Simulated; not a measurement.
# FeBa2O4, r2SCAN: a self-consistent calculation at fixed positions

Program: an electronic-structure code (development build), plane waves with its own PAW datasets. The cell is a known structure type with other elements put in, at an estimated volume. It was generated, and needn't be a real material.

## Input

Lengths are in Å, energies in eV and positions fractional. Keys for the starting density, mixing and convergence are left out.

```yaml
crystal:
  lattice:
    - [0.0, 3.97289885, 0.0]
    - [3.97289885, 0.0, 0.0]
    - [1.98644892, 1.98644892, -6.38261042]
  atoms:
    - { symbol: Fe, position: [0.0, 0.0, 0.0], spin: -0.28 }
    - { symbol: Ba, position: [0.355, 0.355, 0.29] }
    - { symbol: Ba, position: [0.645, 0.645, 0.71] }
    - { symbol: O, position: [0.0, 0.5, 0.0] }
    - { symbol: O, position: [0.5, 0.0, 0.0] }
    - { symbol: O, position: [0.155, 0.155, 0.69] }
    - { symbol: O, position: [0.845, 0.845, 0.31] }
kpoints:
  mp_grid: { grid: [5, 5, 3], shift: [0.0, 0.0, 0.0] }
magnetization:
  spin_polarized: true
scf:
  occupations: { method: fermi_dirac }
  lower_state_search: "off"
hamiltonian:
  pseudopotentials: { kind: paw }
  xc: r2scan
basis:
  ecutwfc: 500
```

## Result

- Free energy: -18695.6332 eV per cell, -2670.8047 eV per atom (its zero depends on the PAW datasets)
- Valence electrons: 60
- Spin: collinear
- Total spin moment of the cell: about -4.0 μB

Electrons near each atom are the smooth valence density's integral over a sphere (radii in Å: Fe 1.40, Ba 1.40, O 0.95). The spheres may overlap, only waves up to 11 Å⁻¹ are summed, and the values aren't ionic charges. The spin moments are the program's own, from other spheres that don't overlap.

| Atom | Electrons | Spin moment, μB |
|---|---|---|
| Fe 1 | 16.09 | -3.29 |
| Ba 2 | 7.45 | 0.00 |
| Ba 3 | 7.45 | 0.00 |
| O 4 | 5.71 | -0.14 |
| O 5 | 5.71 | -0.14 |
| O 6 | 5.66 | -0.04 |
| O 7 | 5.66 | -0.04 |

Long-wave Fourier components of the smooth valence density, as the integral over the cell of the density times exp(-iG·r), in electrons:

| h k l | d, Å | Re | Im |
|---|---|---|---|
| 0 0 1 | 6.383 | 17.9 | 0.00 |
| 0 1 0 | 3.793 | 12.1 | 0.00 |
| 0 1 1 | 3.793 | 12.1 | 0.00 |
| 1 0 0 | 3.793 | 12.1 | 0.00 |
| 1 0 1 | 3.793 | 12.1 | 0.00 |
| 0 0 2 | 3.191 | 7.13 | 0.00 |
| 0 1 2 | 2.904 | 8.14 | 0.00 |
| 0 1 -1 | 2.904 | 8.14 | 0.00 |
| 1 0 2 | 2.904 | 8.14 | 0.00 |
| 1 0 -1 | 2.904 | 8.14 | 0.00 |
| 1 1 1 | 2.809 | 16.9 | 0.00 |
| 1 -1 0 | 2.809 | 16.9 | 0.00 |
| 1 1 0 | 2.571 | -2.22 | 0.00 |
| 1 1 2 | 2.571 | -2.22 | 0.00 |

This state isn't known to be the ground state.
